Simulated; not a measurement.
# Sn2Ni2Ca3, PBE: a self-consistent calculation at fixed positions

Program: an electronic-structure code (development build), plane waves with its own PAW datasets. The cell is a known structure type with other elements put in, at an estimated volume. It was generated, and needn't be a real material.

## Input

Lengths are in Å, energies in eV and positions fractional. Keys for the starting density, mixing and convergence are left out.

```yaml
crystal:
  lattice:
    - [0.0, 0.0, 4.655418]
    - [4.204377, 0.0, 0.0]
    - [2.102189, 9.319781, -2.327709]
  atoms:
    - { symbol: Sn, position: [0.3584, 0.6416, 0.7168] }
    - { symbol: Sn, position: [0.6416, 0.3584, 0.2832] }
    - { symbol: Ni, position: [0.4351, 0.0649, 0.8702] }
    - { symbol: Ni, position: [0.5649, 0.9351, 0.1298] }
    - { symbol: Ca, position: [0.0, 0.5, 0.0] }
    - { symbol: Ca, position: [0.1832, 0.8168, 0.3664] }
    - { symbol: Ca, position: [0.8168, 0.1832, 0.6336] }
kpoints:
  mp_grid: { grid: [4, 5, 2], shift: [0.5, 0.0, 0.0] }
magnetization:
  spin_polarized: false
scf:
  occupations: { method: fermi_dirac, width: 0.0516 }
  lower_state_search: "off"
hamiltonian:
  pseudopotentials: { kind: paw }
  xc: pbe
basis:
  ecutwfc: 420
```

## Result

- Free energy: -29180.9988 eV per cell, -4168.7141 eV per atom (its zero depends on the PAW datasets)
- Energy extrapolated to zero smearing: -29180.9670 eV per cell
- Valence electrons: 94
- k-points at the start of the run: 20
- Spin: not polarised

Electrons near each atom are the smooth valence density's integral over a sphere (radii in Å: Sn 1.40, Ni 1.38, Ca 1.40). The spheres may overlap, only waves up to 11 Å⁻¹ are summed, and the values aren't ionic charges.

| Atom | Electrons |
|---|---|
| Sn 1 | 12.41 |
| Sn 2 | 12.41 |
| Ni 3 | 17.51 |
| Ni 4 | 17.51 |
| Ca 5 | 8.29 |
| Ca 6 | 8.43 |
| Ca 7 | 8.43 |

Long-wave Fourier components of the smooth valence density, as its integral over the cell times exp(-iG·r), in electrons:

| h k l | d, Å | Re | Im |
|---|---|---|---|
| 0 0 1 | 9.320 | 15.4 | 0.00 |
| 0 0 2 | 4.660 | -16.1 | 0.00 |
| 1 0 0 | 4.517 | -29.3 | 0.00 |
| 1 0 -1 | 4.517 | -29.3 | 0.00 |
| 0 1 0 | 4.101 | 14.1 | 0.00 |
| 0 1 1 | 4.101 | 14.1 | 0.00 |
| 1 0 1 | 3.726 | 1.10 | 0.00 |
| 1 0 -2 | 3.726 | 1.10 | 0.00 |
| 0 1 2 | 3.482 | 8.10 | 0.00 |
| 0 1 -1 | 3.482 | 8.10 | 0.00 |
| 1 1 0 | 3.120 | -5.11 | 0.00 |
| 1 -1 -1 | 3.120 | -5.11 | 0.00 |
| 0 0 3 | 3.107 | 3.76 | 0.00 |
| 1 1 1 | 2.959 | -34.7 | 0.00 |

This state isn't known to be the ground state.
